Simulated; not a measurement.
# FeO2Cr, PBE0: a self-consistent calculation at fixed positions

Program: an electronic-structure code (development build), plane waves with its own PAW datasets. The cell is a known structure type with other elements put in, at an estimated volume. It was generated, and needn't be a real material.

## Input

Lengths are in Å, energies in eV and positions fractional. Keys for the starting density, mixing and convergence are left out.

```yaml
crystal:
  lattice:
    - [2.96659961, 0.0, 0.0]
    - [-1.48330031, 2.56915086, 0.0]
    - [0.0, -1.71276421, 5.68696391]
  atoms:
    - { symbol: Fe, position: [0.0, 0.0, 0.0], spin: 4.0 }
    - { symbol: O, position: [0.10792, 0.21584, 0.32376] }
    - { symbol: O, position: [0.89208, 0.78416, 0.67624] }
    - { symbol: Cr, position: [0.5, 0.0, 0.5], spin: 3.0 }
kpoints:
  mp_grid: { grid: [7, 7, 3], shift: [0, 0, 0] }
magnetization:
  spin_polarized: true
scf:
  occupations: { method: fermi_dirac }
hamiltonian:
  pseudopotentials: { kind: paw }
  xc: pbe0
basis:
  ecutwfc: 420
```

## Result

- Free energy: -8992.6418 eV per cell, -2248.1605 eV per atom (its zero depends on the PAW datasets)
- Energy extrapolated to zero smearing: -8992.6402 eV per cell
- Valence electrons: 42
- k-points at the start of the run: 44
- Spin: collinear
- Total spin moment of the cell: about 6.0 μB

Electrons near each atom are the smooth valence density's integral over a sphere (radii in Å: Fe 1.40, O 0.95, Cr 1.40). The spheres may overlap, only waves up to 11 Å⁻¹ are summed, and the values aren't ionic charges. The spin moments are the program's own, from other spheres that don't overlap.

| Atom | Electrons | Spin moment, μB |
|---|---|---|
| Fe 1 | 15.90 | 2.91 |
| O 2 | 5.86 | 0.02 |
| O 3 | 5.86 | 0.02 |
| Cr 4 | 14.12 | 2.45 |

Long-wave Fourier components of the smooth valence density, as its integral over the cell times exp(-iG·r), in electrons:

| h k l | d, Å | Re | Im |
|---|---|---|---|
| 0 0 1 | 5.687 | -2.79 | 0.00 |
| 0 0 2 | 2.844 | 14.9 | 0.00 |
| 1 0 0 | 2.541 | 8.13 | 0.00 |
| 0 1 -1 | 2.541 | 8.07 | 0.00 |
| 1 -1 0 | 2.541 | 8.07 | 0.00 |
| 1 0 -1 | 2.460 | 19.6 | 0.00 |
| 1 -1 1 | 2.460 | 19.6 | 0.00 |
| 0 1 0 | 2.460 | 19.6 | 0.00 |
| 1 0 1 | 2.201 | 10.2 | 0.00 |
| 0 1 -2 | 2.201 | 10.2 | 0.00 |
| 1 -1 -1 | 2.201 | 10.2 | 0.00 |
| 1 0 -2 | 2.052 | -4.28 | 0.00 |
| 0 1 1 | 2.052 | -4.32 | 0.00 |
| 1 -1 2 | 2.052 | -4.32 | 0.00 |

This state isn't known to be the ground state. A hybrid can settle in a wrong state on a partly filled d or f shell, so these values are doubtful.
